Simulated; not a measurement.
# O6Ni3LuBa2, a composed functional: a self-consistent calculation at fixed positions

Program: an electronic-structure code (development build), plane waves with its own PAW datasets. The cell is a known structure type with other elements put in, then strained and with its atoms displaced. It was generated, and needn't be a real material.

## Input

Lengths are in Å, energies in eV and positions fractional. Keys for the starting density, mixing and convergence are left out.

```yaml
crystal:
  lattice:
    - [3.757838, 0.111974, 0.008288]
    - [0.111974, 3.740476, -0.075516]
    - [0.025556, -0.232867, 11.513042]
  atoms:
    - { symbol: O, position: [0.983864, 0.004696, 0.1608] }
    - { symbol: O, position: [0.005394, 0.97104, 0.837377] }
    - { symbol: Ni, position: [0.977394, 0.036174, 0.372579], spin: 2.0 }
    - { symbol: Ni, position: [0.002044, 0.966783, 0.638721], spin: 2.0 }
    - { symbol: Lu, position: [0.491883, 0.492565, 0.508365] }
    - { symbol: Ba, position: [0.500319, 0.556221, 0.192703] }
    - { symbol: Ba, position: [0.457486, 0.475676, 0.81466] }
    - { symbol: Ni, position: [0.987046, 0.019566, 0.998567], spin: 2.0 }
    - { symbol: O, position: [0.017136, 0.49833, 0.374128] }
    - { symbol: O, position: [0.502828, 0.006049, 0.380011] }
    - { symbol: O, position: [0.994124, 0.483359, 0.610312] }
    - { symbol: O, position: [0.471843, 0.976232, 0.619173] }
kpoints:
  mp_grid: { grid: [5, 5, 2], shift: [0.5, 0.0, 0.5] }
magnetization:
  spin_polarized: true
scf:
  occupations: { method: fermi_dirac }
hamiltonian:
  pseudopotentials: { kind: paw }
  xc:
    exchange: { pbe: { weight: 1.0, kappa: 1.136, mu: 0.1544 } }
    correlation: { pbe: 1.0 }
basis:
  ecutwfc: 420
```

## Result

- Free energy: -47246.3192 eV per cell, -3937.1933 eV per atom (its zero depends on the PAW datasets)
- Energy extrapolated to zero smearing: -47246.1838 eV per cell
- Valence electrons: 135
- k-points at the start of the run: 25
- Spin: collinear
- Total spin moment of the cell: about 1.7 μB

Electrons near each atom are the smooth valence density's integral over a sphere (radii in Å: O 0.95, Ni 1.38, Lu 1.40, Ba 1.40). The spheres may overlap, only waves up to 11 Å⁻¹ are summed, and the values aren't ionic charges. The spin moments are the program's own, from other spheres that don't overlap.

| Atom | Electrons | Spin moment, μB |
|---|---|---|
| O 1 | 5.62 | 0.13 |
| O 2 | 5.65 | 0.11 |
| Ni 3 | 18.67 | 0.31 |
| Ni 4 | 18.56 | 0.23 |
| Lu 5 | 23.19 | 0.00 |
| Ba 6 | 7.45 | 0.00 |
| Ba 7 | 7.46 | 0.00 |
| Ni 8 | 17.85 | 0.70 |
| O 9 | 5.74 | 0.04 |
| O 10 | 5.73 | 0.02 |
| O 11 | 5.77 | 0.01 |
| O 12 | 5.78 | 0.01 |

Long-wave Fourier components of the smooth valence density, as its integral over the cell times exp(-iG·r), in electrons:

| h k l | d, Å | Re | Im |
|---|---|---|---|
| 0 0 1 | 11.506 | -34.3 | 1.67 |
| 0 0 2 | 5.753 | 21.4 | -1.28 |
| 0 0 3 | 3.835 | 12.7 | 2.34 |
| 1 0 0 | 3.753 | 25.5 | 0.04 |
| 0 1 0 | 3.733 | 25.0 | -1.30 |
| 0 1 -1 | 3.594 | 19.9 | 0.09 |
| 1 0 1 | 3.574 | 19.3 | 1.32 |
| 1 0 -1 | 3.561 | 12.2 | 1.37 |
| 0 1 1 | 3.509 | 12.4 | 0.19 |
| 0 1 -2 | 3.191 | -12.3 | -5.62 |
| 1 0 2 | 3.152 | -6.31 | 2.68 |
| 1 0 -2 | 3.134 | -3.94 | -1.21 |
| 0 1 2 | 3.075 | 1.02 | -2.14 |
| 0 0 4 | 2.877 | -17.8 | -1.26 |

This state isn't known to be the ground state.
